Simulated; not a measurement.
# Rb2Cl5V2, a composed functional: a self-consistent calculation at fixed positions

Program: an electronic-structure code (development build), plane waves with its own PAW datasets. The cell is a crystal's, with a point defect. It was generated, and needn't be a real material.

## Input

Lengths are in Å, energies in eV and positions fractional. Keys for the starting density, mixing and convergence are left out.

```yaml
crystal:
  lattice:
    - [6.851506, 0.144981, 0.008386]
    - [-3.300195, 6.106154, -0.084362]
    - [0.007119, -0.078575, 6.261526]
  atoms:
    - { symbol: Rb, position: [0.317141, 0.644205, 0.752822] }
    - { symbol: Rb, position: [0.670512, 0.345766, 0.260442] }
    - { symbol: Cl, position: [0.169662, 0.302652, 0.238893] }
    - { symbol: Cl, position: [0.827093, 0.152673, 0.748026] }
    - { symbol: Cl, position: [0.674644, 0.843428, 0.244751] }
    - { symbol: Cl, position: [0.1618, 0.852922, 0.225049] }
    - { symbol: Cl, position: [0.303674, 0.162924, 0.770678] }
    - { symbol: V, position: [0.990073, 0.989157, 0.989305], spin: 2.0 }
    - { symbol: V, position: [0.009531, 0.99653, 0.5168], spin: 2.0 }
kpoints:
  mp_grid: { grid: [3, 3, 3], shift: [0.0, 0.5, 0.5] }
magnetization:
  spin_polarized: true
scf:
  occupations: { method: fermi_dirac }
hamiltonian:
  pseudopotentials: { kind: paw }
  xc:
    exchange: { pbe: { weight: 1.0, kappa: 1.284, mu: 0.1112 } }
    correlation: { pbe: 1.0 }
total_charge: -1
basis:
  ecutwfc: 420
```

## Result

- Free energy: -17447.3239 eV per cell, -1938.5915 eV per atom (its zero depends on the PAW datasets)
- Energy extrapolated to zero smearing: -17447.3175 eV per cell
- Valence electrons: 80
- k-points at the start of the run: 14
- Spin: collinear
- Total spin moment of the cell: about 0.0 μB

Electrons near each atom are the smooth valence density's integral over a sphere (radii in Å: Rb 1.40, Cl 1.28, V 1.40). The spheres may overlap, only waves up to 11 Å⁻¹ are summed, and the values aren't ionic charges. The spin moments are the program's own, from other spheres that don't overlap.

| Atom | Electrons | Spin moment, μB |
|---|---|---|
| Rb 1 | 7.45 | 0.00 |
| Rb 2 | 7.45 | 0.00 |
| Cl 3 | 6.28 | 0.00 |
| Cl 4 | 6.28 | 0.00 |
| Cl 5 | 6.24 | 0.01 |
| Cl 6 | 6.30 | 0.01 |
| Cl 7 | 6.32 | 0.00 |
| V 8 | 12.21 | 2.32 |
| V 9 | 12.05 | -2.42 |

Long-wave Fourier components of the smooth valence density, as its integral over the cell times exp(-iG·r), in electrons:

| h k l | d, Å | Re | Im |
|---|---|---|---|
| 0 0 1 | 6.260 | 1.98 | -3.86 |
| 0 1 0 | 6.173 | 26.0 | -5.00 |
| 1 0 0 | 6.096 | 20.8 | -5.47 |
| 1 -1 0 | 5.885 | 22.1 | 3.58 |
| 0 1 -1 | 4.453 | -1.25 | -2.05 |
| 1 0 -1 | 4.389 | -6.09 | -0.96 |
| 1 0 1 | 4.346 | 6.91 | -0.46 |
| 0 1 1 | 4.340 | 3.08 | 3.64 |
| 1 -1 1 | 4.320 | -6.60 | -1.07 |
| 1 -1 -1 | 4.256 | 7.86 | 1.69 |
| 1 1 0 | 3.594 | 24.2 | 0.64 |
| 1 -2 0 | 3.464 | 24.0 | 0.03 |
| 2 -1 0 | 3.424 | 15.7 | -3.32 |
| 1 1 -1 | 3.145 | 1.38 | -3.85 |

This state isn't known to be the ground state.
